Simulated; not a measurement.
# Yb2S6La2, r2SCAN: a self-consistent calculation at fixed positions

Program: an electronic-structure code (development build), plane waves with its own PAW datasets. The cell is strained, with displaced atoms. It was generated, and needn't be a real material.

## Input

Lengths are in Å, energies in eV and positions fractional. Keys for the starting density, mixing and convergence are left out.

```yaml
crystal:
  lattice:
    - [3.851734, -0.016417, -0.042968]
    - [1.952294, -6.076583, -0.005594]
    - [0.104184, 0.023935, -9.455445]
  atoms:
    - { symbol: Yb, position: [0.006926, 0.010609, 0.002037] }
    - { symbol: Yb, position: [0.92687, 0.017832, 0.486387] }
    - { symbol: S, position: [0.381914, 0.294387, 0.92613] }
    - { symbol: S, position: [0.617047, 0.696501, 0.451313] }
    - { symbol: S, position: [0.592826, 0.722684, 0.046369] }
    - { symbol: S, position: [0.376794, 0.270817, 0.562392] }
    - { symbol: S, position: [0.1041, 0.823309, 0.748006] }
    - { symbol: S, position: [0.964599, 0.201828, 0.257246] }
    - { symbol: La, position: [0.750452, 0.513678, 0.718826] }
    - { symbol: La, position: [0.227277, 0.512253, 0.261681] }
kpoints:
  mp_grid: { grid: [5, 3, 2], shift: [0.5, 0.5, 0.0] }
magnetization:
  spin_polarized: false
scf:
  occupations: { method: fermi_dirac }
  lower_state_search: "off"
hamiltonian:
  pseudopotentials: { kind: paw }
  xc: r2scan
basis:
  ecutwfc: 500
```

## Result

- Free energy: -45596.3580 eV per cell, -4559.6358 eV per atom (its zero depends on the PAW datasets)
- Energy extrapolated to zero smearing: -45596.1518 eV per cell
- Valence electrons: 106
- k-points at the start of the run: 16
- Spin: not polarised

Electrons near each atom are the smooth valence density's integral over a sphere (radii in Å: Yb 1.40, S 1.32, La 1.40). The spheres may overlap, only waves up to 11 Å⁻¹ are summed, and the values aren't ionic charges.

| Atom | Electrons |
|---|---|
| Yb 1 | 22.10 |
| Yb 2 | 22.24 |
| S 3 | 5.35 |
| S 4 | 5.52 |
| S 5 | 5.40 |
| S 6 | 5.59 |
| S 7 | 5.50 |
| S 8 | 5.63 |
| La 9 | 8.27 |
| La 10 | 8.27 |

Long-wave Fourier components of the smooth valence density, as its integral over the cell times exp(-iG·r), in electrons:

| h k l | d, Å | Re | Im |
|---|---|---|---|
| 0 0 1 | 9.454 | -2.96 | -0.99 |
| 0 1 0 | 6.068 | 25.3 | -2.88 |
| 0 1 -1 | 5.119 | 4.67 | 2.65 |
| 0 1 1 | 5.094 | -0.38 | 0.10 |
| 0 0 2 | 4.727 | 30.7 | 2.08 |
| 0 1 -2 | 3.739 | 40.4 | -5.91 |
| 0 1 2 | 3.720 | 42.5 | 0.39 |
| 1 1 0 | 3.680 | 32.7 | 2.13 |
| 1 0 0 | 3.661 | 30.6 | 5.42 |
| 1 1 1 | 3.452 | 3.10 | -8.12 |
| 1 0 1 | 3.441 | -1.85 | -12.8 |
| 1 1 -1 | 3.407 | -0.13 | -5.95 |
| 1 0 -1 | 3.388 | 4.45 | -6.09 |
| 0 0 3 | 3.151 | 3.92 | -3.38 |

This state isn't known to be the ground state.
